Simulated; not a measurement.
# Lu2Si2Al, a composed functional: a self-consistent calculation at fixed positions

Program: an electronic-structure code (development build), plane waves with its own PAW datasets. The cell is strained, with displaced atoms. It was generated, and needn't be a real material.

## Input

Lengths are in Å, energies in eV and positions fractional. Keys for the starting density, mixing and convergence are left out.

```yaml
crystal:
  lattice:
    - [-0.066596, -0.187115, 3.767139]
    - [4.261747, -3.016386, 1.945925]
    - [4.223982, 2.861265, -2.086008]
  atoms:
    - { symbol: Lu, position: [0.487283, 0.767776, 0.703968] }
    - { symbol: Lu, position: [0.461986, 0.297063, 0.25929] }
    - { symbol: Si, position: [0.820569, 0.700817, 0.299172] }
    - { symbol: Si, position: [0.161835, 0.320642, 0.697135] }
    - { symbol: Al, position: [0.966462, 0.00357, 0.995591] }
kpoints:
  mp_grid: { grid: [6, 4, 4], shift: [0.0, 0.0, 0.0] }
magnetization:
  spin_polarized: false
scf:
  occupations: { method: fermi_dirac }
  lower_state_search: "off"
hamiltonian:
  pseudopotentials: { kind: paw }
  xc: { exchange: slater, correlation: pbe }
basis:
  ecutwfc: 420
```

## Result

- Free energy: -30513.1275 eV per cell, -6102.6255 eV per atom (its zero depends on the PAW datasets)
- Energy extrapolated to zero smearing: -30513.0932 eV per cell
- Valence electrons: 61
- k-points at the start of the run: 52
- Spin: not polarised

Electrons near each atom are the smooth valence density's integral over a sphere (radii in Å: Lu 1.40, Si 1.40, Al 1.40). The spheres may overlap, only waves up to 11 Å⁻¹ are summed, and the values aren't ionic charges.

| Atom | Electrons |
|---|---|
| Lu 1 | 23.07 |
| Lu 2 | 23.05 |
| Si 3 | 3.65 |
| Si 4 | 3.64 |
| Al 5 | 2.34 |

Long-wave Fourier components of the smooth valence density, as its integral over the cell times exp(-iG·r), in electrons:

| h k l | d, Å | Re | Im |
|---|---|---|---|
| 0 1 0 | 4.799 | -4.00 | 0.88 |
| 0 0 1 | 4.628 | -7.14 | -0.80 |
| 0 1 1 | 4.239 | -33.4 | 3.23 |
| 1 0 -1 | 3.479 | 7.11 | 0.46 |
| 1 1 0 | 3.385 | -1.67 | 0.19 |
| 1 1 -1 | 3.279 | -33.9 | 5.81 |
| 1 0 0 | 2.998 | -32.2 | -5.25 |
| 0 1 -1 | 2.834 | 30.4 | -10.3 |
| 1 0 -2 | 2.605 | 28.8 | -1.99 |
| 1 2 0 | 2.581 | 30.5 | -7.57 |
| 0 2 1 | 2.569 | 10.0 | -3.05 |
| 1 -1 -1 | 2.508 | 28.5 | 7.12 |
| 0 1 2 | 2.490 | 12.7 | 0.36 |
| 0 2 0 | 2.400 | -27.1 | 11.5 |

This state isn't known to be the ground state.
